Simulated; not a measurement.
# Tl2Au6Rb4, PBE: a self-consistent calculation at fixed positions

Program: an electronic-structure code (development build), plane waves with its own PAW datasets. The cell matches entry 4302645 of the Crystallography Open Database, at 1.009 times its volume per atom.

## Input

Lengths are in Å, energies in eV and positions fractional. Keys for the starting density, mixing and convergence are left out.

```yaml
crystal:
  lattice:
    - [5.676499, 0.0, 0.0]
    - [0.0, 6.76153, 0.0]
    - [0.0, 0.0, 9.071507]
  atoms:
    - { symbol: Tl, position: [0.25, 0.5, 0.57444] }
    - { symbol: Tl, position: [0.75, 0.5, 0.42556] }
    - { symbol: Au, position: [0.25, 0.20949, 0.78478] }
    - { symbol: Au, position: [0.25, 0.79051, 0.78478] }
    - { symbol: Au, position: [0.75, 0.79051, 0.21522] }
    - { symbol: Au, position: [0.75, 0.20949, 0.21522] }
    - { symbol: Au, position: [0.0, 0.0, 0.0] }
    - { symbol: Au, position: [0.5, 0.0, 0.0] }
    - { symbol: Rb, position: [0.25, 0.0, 0.3741] }
    - { symbol: Rb, position: [0.75, 0.0, 0.6259] }
    - { symbol: Rb, position: [0.25, 0.5, 0.1328] }
    - { symbol: Rb, position: [0.75, 0.5, 0.8672] }
kpoints:
  mp_grid: { grid: [3, 3, 2], shift: [0.5, 0.0, 0.5] }
magnetization:
  spin_polarized: false
scf:
  occupations: { method: fermi_dirac }
  lower_state_search: "off"
hamiltonian:
  pseudopotentials: { kind: paw }
  xc: pbe
basis:
  ecutwfc: 420
```

## Result

- Free energy: -114856.8436 eV per cell, -9571.4036 eV per atom (its zero depends on the PAW datasets)
- Energy extrapolated to zero smearing: -114856.8167 eV per cell
- Valence electrons: 176
- k-points at the start of the run: 4
- Spin: not polarised

Electrons near each atom are the smooth valence density's integral over a sphere (radii in Å: Tl 1.40, Au 1.40, Rb 1.40). The spheres may overlap, only waves up to 11 Å⁻¹ are summed, and the values aren't ionic charges.

| Atom | Electrons |
|---|---|
| Tl 1 | 11.35 |
| Tl 2 | 11.35 |
| Au 3 | 17.86 |
| Au 4 | 17.86 |
| Au 5 | 17.86 |
| Au 6 | 17.86 |
| Au 7 | 17.84 |
| Au 8 | 17.84 |
| Rb 9 | 7.47 |
| Rb 10 | 7.47 |
| Rb 11 | 7.47 |
| Rb 12 | 7.47 |

Long-wave Fourier components of the smooth valence density, as its integral over the cell times exp(-iG·r), in electrons:

| h k l | d, Å | Re | Im |
|---|---|---|---|
| 0 0 1 | 9.072 | 29.6 | 0.00 |
| 0 1 0 | 6.761 | 29.0 | 0.00 |
| 0 1 1 | 5.421 | 36.3 | 0.00 |
| 0 1 -1 | 5.421 | 36.3 | 0.00 |
| 1 0 1 | 4.812 | 51.7 | 0.00 |
| 1 0 -1 | 4.812 | -51.7 | 0.00 |
| 0 0 2 | 4.536 | -14.8 | 0.00 |
| 1 1 1 | 3.921 | 6.29 | 0.00 |
| 1 1 -1 | 3.921 | -6.29 | 0.00 |
| 1 -1 1 | 3.921 | 6.29 | 0.00 |
| 1 -1 -1 | 3.921 | -6.29 | 0.00 |
| 0 1 2 | 3.767 | 5.88 | 0.00 |
| 0 1 -2 | 3.767 | 5.88 | 0.00 |
| 1 0 2 | 3.543 | 9.40 | 0.00 |

This state isn't known to be the ground state.
